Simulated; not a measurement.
# Cs2O2Ni, PBE0: a self-consistent calculation at fixed positions

Program: an electronic-structure code (development build), plane waves with its own PAW datasets. The cell is a known structure type with other elements put in, then strained and with its atoms displaced. It was generated, and needn't be a real material.

## Input

Lengths are in Å, energies in eV and positions fractional. Keys for the starting density, mixing and convergence are left out.

```yaml
crystal:
  lattice:
    - [0.014162, 4.280752, 0.020762]
    - [4.289691, 0.014162, -0.003603]
    - [2.157611, 2.114699, -6.793588]
  atoms:
    - { symbol: Cs, position: [0.343017, 0.320689, 0.287061] }
    - { symbol: Cs, position: [0.70706, 0.689506, 0.681468] }
    - { symbol: O, position: [0.095929, 0.139817, 0.735364] }
    - { symbol: O, position: [0.880083, 0.862768, 0.256848] }
    - { symbol: Ni, position: [0.015314, 0.986536, 0.007072], spin: 2.0 }
kpoints:
  mp_grid: { grid: [3, 3, 2], shift: [0, 0, 0] }
magnetization:
  spin_polarized: true
scf:
  occupations: { method: cold, width: 0.0207 }
hamiltonian:
  pseudopotentials: { kind: paw }
  xc: pbe0
basis:
  ecutwfc: 420
```

## Result

The hybrid ran on the mesh above. Its free energy and density were then corrected to a 5×5×3 mesh, by adding the change that a PBE run showed between the two meshes.

- Free energy: -18322.5309 eV per cell, -3664.5062 eV per atom (its zero depends on the PAW datasets)
- Valence electrons: 48
- k-points at the start of the run: 10
- Spin: collinear
- Total spin moment of the cell: about 2.0 μB

Electrons near each atom are the smooth valence density's integral over a sphere (radii in Å: Cs 1.40, O 0.95, Ni 1.38). The spheres may overlap, only waves up to 11 Å⁻¹ are summed, and the values aren't ionic charges. The spin moments are the program's own, from other spheres that don't overlap.

| Atom | Electrons | Spin moment, μB |
|---|---|---|
| Cs 1 | 6.72 | 0.00 |
| Cs 2 | 6.73 | 0.00 |
| O 3 | 5.58 | 0.25 |
| O 4 | 5.67 | 0.27 |
| Ni 5 | 18.09 | 1.42 |

Long-wave Fourier components of the smooth valence density, as its integral over the cell times exp(-iG·r), in electrons:

| h k l | d, Å | Re | Im |
|---|---|---|---|
| 0 0 1 | 6.802 | 11.4 | -1.15 |
| 1 0 0 | 4.095 | 19.4 | -0.20 |
| 0 1 1 | 4.093 | 15.7 | 0.26 |
| 0 1 0 | 4.089 | 18.1 | 1.34 |
| 1 0 1 | 4.072 | 14.1 | -1.11 |
| 0 0 2 | 3.401 | -1.57 | -2.96 |
| 1 0 -1 | 3.128 | 13.6 | -2.65 |
| 0 1 2 | 3.119 | 12.4 | 0.60 |
| 0 1 -1 | 3.114 | 12.4 | 1.17 |
| 1 0 2 | 3.098 | 11.2 | -3.25 |
| 1 1 1 | 3.040 | 28.3 | -0.42 |
| 1 -1 0 | 3.020 | 28.2 | -2.42 |
| 1 1 0 | 2.781 | 9.79 | 0.51 |
| 1 1 2 | 2.770 | 11.8 | -1.46 |

This state isn't known to be the ground state.
